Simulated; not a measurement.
# Mn2P2Sr2CsO3Cl, r2SCAN: a self-consistent calculation at fixed positions

Program: an electronic-structure code (development build), plane waves with its own PAW datasets. The cell is a stack of two films. It was generated, and needn't be a real material.

## Input

Lengths are in Å, energies in eV and positions fractional. Keys for the starting density, mixing and convergence are left out.

```yaml
crystal:
  lattice:
    - [4.501358, 0.001367, -0.061032]
    - [0.136155, -4.525886, 0.038442]
    - [-0.162341, -0.107316, 12.250984]
  atoms:
    - { symbol: Mn, position: [0.829721, 0.426681, 0.064958] }
    - { symbol: Mn, position: [0.317521, 0.905107, 0.05496] }
    - { symbol: P, position: [0.319323, 0.46537, 0.50597] }
    - { symbol: P, position: [0.813897, 0.90581, 0.20413] }
    - { symbol: Sr, position: [0.839388, 0.441772, 0.356245] }
    - { symbol: Sr, position: [0.355775, 0.953583, 0.366547] }
    - { symbol: Cs, position: [0.155141, 0.264021, 0.858885] }
    - { symbol: O, position: [0.661321, 0.817059, 0.909209] }
    - { symbol: O, position: [0.649088, 0.392633, 0.699288] }
    - { symbol: O, position: [0.262193, 0.772334, 0.704944] }
    - { symbol: Cl, position: [0.615624, 0.708598, 0.660416] }
kpoints:
  mp_grid: { grid: [4, 4, 2], shift: [0.5, 0.5, 0.5] }
magnetization:
  spin_polarized: false
scf:
  occupations: { method: fermi_dirac }
  lower_state_search: "off"
hamiltonian:
  pseudopotentials: { kind: paw }
  xc: r2scan
basis:
  ecutwfc: 500
```

## Result

- Free energy: -24896.4828 eV per cell, -2263.3166 eV per atom (its zero depends on the PAW datasets)
- Energy extrapolated to zero smearing: -24896.2324 eV per cell
- Valence electrons: 94
- k-points at the start of the run: 16
- Spin: not polarised

Electrons near each atom are the smooth valence density's integral over a sphere (radii in Å: Mn 1.40, P 1.39, Sr 1.40, Cs 1.40, O 0.95, Cl 1.28). The spheres may overlap, only waves up to 11 Å⁻¹ are summed, and the values aren't ionic charges.

| Atom | Electrons |
|---|---|
| Mn 1 | 13.78 |
| Mn 2 | 13.79 |
| P 3 | 4.42 |
| P 4 | 4.42 |
| Sr 5 | 8.23 |
| Sr 6 | 8.22 |
| Cs 7 | 6.70 |
| O 8 | 5.36 |
| O 9 | 5.83 |
| O 10 | 5.57 |
| Cl 11 | 7.19 |

Long-wave Fourier components of the smooth valence density, as its integral over the cell times exp(-iG·r), in electrons:

| h k l | d, Å | Re | Im |
|---|---|---|---|
| 0 0 1 | 12.246 | 14.9 | -2.76 |
| 0 0 2 | 6.123 | 6.83 | -5.23 |
| 0 1 0 | 4.525 | -4.21 | 8.36 |
| 1 0 0 | 4.498 | -6.84 | 2.20 |
| 0 1 1 | 4.269 | 3.17 | -3.73 |
| 1 0 -1 | 4.260 | 2.17 | 9.83 |
| 0 1 -1 | 4.221 | 9.06 | 5.63 |
| 1 0 1 | 4.186 | 7.99 | -4.28 |
| 0 0 3 | 4.082 | 23.0 | -24.1 |
| 1 0 -2 | 3.673 | -3.10 | -6.40 |
| 0 1 2 | 3.670 | 5.98 | 4.27 |
| 0 1 -2 | 3.609 | -5.12 | -5.42 |
| 1 0 2 | 3.579 | 3.39 | -1.66 |
| 1 1 0 | 3.239 | -1.68 | -34.5 |

This state isn't known to be the ground state.
